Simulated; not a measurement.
# Bi4Th2, PBE: a self-consistent calculation at fixed positions

Program: an electronic-structure code (development build), plane waves with its own PAW datasets. The cell is strained, with displaced atoms. It was generated, and needn't be a real material.

## Input

Lengths are in Å, energies in eV and positions fractional. Keys for the starting density, mixing and convergence are left out.

```yaml
crystal:
  lattice:
    - [4.404229, -0.133618, -0.098439]
    - [-0.133618, 4.696427, -0.02346]
    - [-0.203759, -0.04856, 9.920461]
  atoms:
    - { symbol: Bi, position: [0.966523, 0.007498, 0.006455] }
    - { symbol: Bi, position: [0.496081, 0.503605, 0.00738] }
    - { symbol: Bi, position: [0.50252, 0.9825, 0.643254] }
    - { symbol: Bi, position: [0.05141, 0.462508, 0.381914] }
    - { symbol: Th, position: [0.484369, 0.998333, 0.286505] }
    - { symbol: Th, position: [0.033126, 0.49411, 0.721086] }
kpoints:
  mp_grid: { grid: [4, 4, 2], shift: [0.5, 0.0, 0.5] }
magnetization:
  spin_polarized: false
scf:
  occupations: { method: fermi_dirac }
  lower_state_search: "off"
hamiltonian:
  pseudopotentials: { kind: paw }
  xc: pbe
basis:
  ecutwfc: 420
```

## Result

- Free energy: -76056.2478 eV per cell, -12676.0413 eV per atom (its zero depends on the PAW datasets)
- Energy extrapolated to zero smearing: -76056.2094 eV per cell
- Valence electrons: 84
- k-points at the start of the run: 16
- Spin: not polarised

Electrons near each atom are the smooth valence density's integral over a sphere (radii in Å: Bi 1.40, Th 1.40). The spheres may overlap, only waves up to 11 Å⁻¹ are summed, and the values aren't ionic charges.

| Atom | Electrons |
|---|---|
| Bi 1 | 12.87 |
| Bi 2 | 12.87 |
| Bi 3 | 12.99 |
| Bi 4 | 12.99 |
| Th 5 | 8.45 |
| Th 6 | 8.46 |

Long-wave Fourier components of the smooth valence density, as the integral over the cell of the density times exp(-iG·r), in electrons:

| h k l | d, Å | Re | Im |
|---|---|---|---|
| 0 0 1 | 9.913 | 4.55 | 0.40 |
| 0 0 2 | 4.957 | 7.55 | -1.09 |
| 0 1 0 | 4.690 | 0.23 | -1.87 |
| 1 0 0 | 4.396 | -0.90 | -3.39 |
| 0 1 -1 | 4.259 | 3.09 | -1.94 |
| 0 1 1 | 4.220 | -1.57 | 3.75 |
| 1 0 -1 | 4.084 | 0.89 | 7.53 |
| 1 0 1 | 3.955 | -2.33 | 1.40 |
| 0 1 -2 | 3.427 | -5.63 | 13.1 |
| 0 1 2 | 3.387 | 0.38 | -14.0 |
| 1 0 -2 | 3.362 | -0.50 | -10.8 |
| 1 -1 0 | 3.306 | -7.78 | 9.06 |
| 0 0 3 | 3.304 | 35.6 | -5.82 |
| 1 0 2 | 3.220 | 5.24 | 15.6 |

This state isn't known to be the ground state.
